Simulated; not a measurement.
# AsGe, a composed functional: a self-consistent calculation at fixed positions

Program: an electronic-structure code (development build), plane waves with its own PAW datasets. The cell is a known structure type with other elements put in, at an estimated volume. It was generated, and needn't be a real material.

## Input

Lengths are in Å, energies in eV and positions fractional. Keys for the starting density, mixing and convergence are left out.

```yaml
crystal:
  lattice:
    - [0.0, 3.62199, 0.0]
    - [3.62199, 0.0, 0.0]
    - [1.810995, 1.810995, -2.851909]
  atoms:
    - { symbol: As, position: [0.427, 0.427, 0.146] }
    - { symbol: Ge, position: [0.0, 0.0, 0.0] }
kpoints:
  mp_grid: { grid: [4, 4, 4], shift: [0, 0, 0] }
magnetization:
  spin_polarized: false
scf:
  occupations: { method: methfessel_paxton, width: 0.0509 }
hamiltonian:
  pseudopotentials: { kind: paw }
  xc:
    exchange: pbe
    correlation: pbe
    exx: { coeff: 0.364, omega: 0.338 }
basis:
  ecutwfc: 420
```

## Result

The hybrid ran on the mesh above. Its free energy and density were then corrected to a 6×6×6 mesh, by adding the change that a PBE run showed between the two meshes.

- Free energy: -9153.7724 eV per cell, -4576.8862 eV per atom (its zero depends on the PAW datasets)
- Valence electrons: 29
- k-points at the start of the run: 13
- Spin: not polarised

Electrons near each atom are the smooth valence density's integral over a sphere (radii in Å: As 1.40, Ge 1.40). The spheres may overlap, only waves up to 11 Å⁻¹ are summed, and the values aren't ionic charges.

| Atom | Electrons |
|---|---|
| As 1 | 14.30 |
| Ge 2 | 12.95 |

Long-wave Fourier components of the smooth valence density, as its integral over the cell times exp(-iG·r), in electrons:

| h k l | d, Å | Re | Im |
|---|---|---|---|
| 0 1 0 | 3.058 | 0.60 | -4.52 |
| 0 1 1 | 3.058 | 0.60 | 4.52 |
| 1 0 0 | 3.058 | 0.60 | -4.52 |
| 1 0 1 | 3.058 | 0.60 | 4.52 |
| 0 0 1 | 2.852 | 15.3 | -7.74 |
| 1 1 1 | 2.561 | 17.7 | 0.00 |
| 1 -1 0 | 2.561 | 17.7 | 0.00 |
| 1 1 0 | 1.905 | 11.1 | 5.37 |
| 1 1 2 | 1.905 | 11.1 | -5.37 |
| 1 -1 1 | 1.905 | 11.1 | -5.37 |
| 1 -1 -1 | 1.905 | 11.1 | 5.37 |
| 0 2 1 | 1.811 | 13.1 | 0.00 |
| 2 0 1 | 1.811 | 13.1 | 0.00 |
| 0 1 2 | 1.683 | 5.12 | 5.72 |

This state isn't known to be the ground state.
